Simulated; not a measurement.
# CdI2, r2SCAN: a self-consistent calculation at fixed positions

Program: an electronic-structure code (development build), plane waves with its own PAW datasets. The cell is a known structure type with other elements put in, at an estimated volume. It was generated, and needn't be a real material.

## Input

Lengths are in Å, energies in eV and positions fractional. Keys for the starting density, mixing and convergence are left out.

```yaml
crystal:
  lattice:
    - [4.400919, 0.0, 0.0]
    - [-2.200459, 3.811309, 0.0]
    - [-2.200459, 1.270436, 7.42116]
  atoms:
    - { symbol: Cd, position: [0.0, 0.0, 0.0] }
    - { symbol: I, position: [0.25, 0.75, 0.75] }
    - { symbol: I, position: [0.75, 0.25, 0.25] }
kpoints:
  mp_grid: { grid: [5, 5, 3], shift: [0.0, 0.0, 0.0] }
magnetization:
  spin_polarized: false
scf:
  occupations: { method: fermi_dirac }
  lower_state_search: "off"
hamiltonian:
  pseudopotentials: { kind: paw }
  xc: r2scan
basis:
  ecutwfc: 500
```

## Result

- Free energy: -23326.2332 eV per cell, -7775.4111 eV per atom (its zero depends on the PAW datasets)
- Energy extrapolated to zero smearing: -23326.2332 eV per cell
- Valence electrons: 54
- k-points at the start of the run: 24
- Spin: not polarised

Electrons near each atom are the smooth valence density's integral over a sphere (radii in Å: Cd 1.40, I 1.40). The spheres may overlap, only waves up to 11 Å⁻¹ are summed, and the values aren't ionic charges.

| Atom | Electrons |
|---|---|
| Cd 1 | 18.40 |
| I 2 | 15.05 |
| I 3 | 15.05 |

Long-wave Fourier components of the smooth valence density, as the integral over the cell of the density times exp(-iG·r), in electrons:

| h k l | d, Å | Re | Im |
|---|---|---|---|
| 0 0 1 | 7.421 | 18.4 | 0.00 |
| 0 1 0 | 3.757 | 15.2 | 0.00 |
| 1 -1 -1 | 3.757 | 15.2 | 0.00 |
| 1 0 0 | 3.757 | 15.2 | 0.00 |
| 0 0 2 | 3.711 | -8.62 | 0.00 |
| 0 1 1 | 3.606 | -8.39 | 0.00 |
| 1 -1 0 | 3.606 | -8.39 | 0.00 |
| 1 0 -1 | 3.606 | -8.39 | 0.00 |
| 0 1 -1 | 3.145 | 34.8 | 0.00 |
| 1 -1 -2 | 3.145 | 34.8 | 0.00 |
| 1 0 1 | 3.145 | 34.8 | 0.00 |
| 0 1 2 | 2.896 | 13.0 | 0.00 |
| 1 0 -2 | 2.896 | 13.0 | 0.00 |
| 1 -1 1 | 2.896 | 13.0 | 0.00 |

This state isn't known to be the ground state.
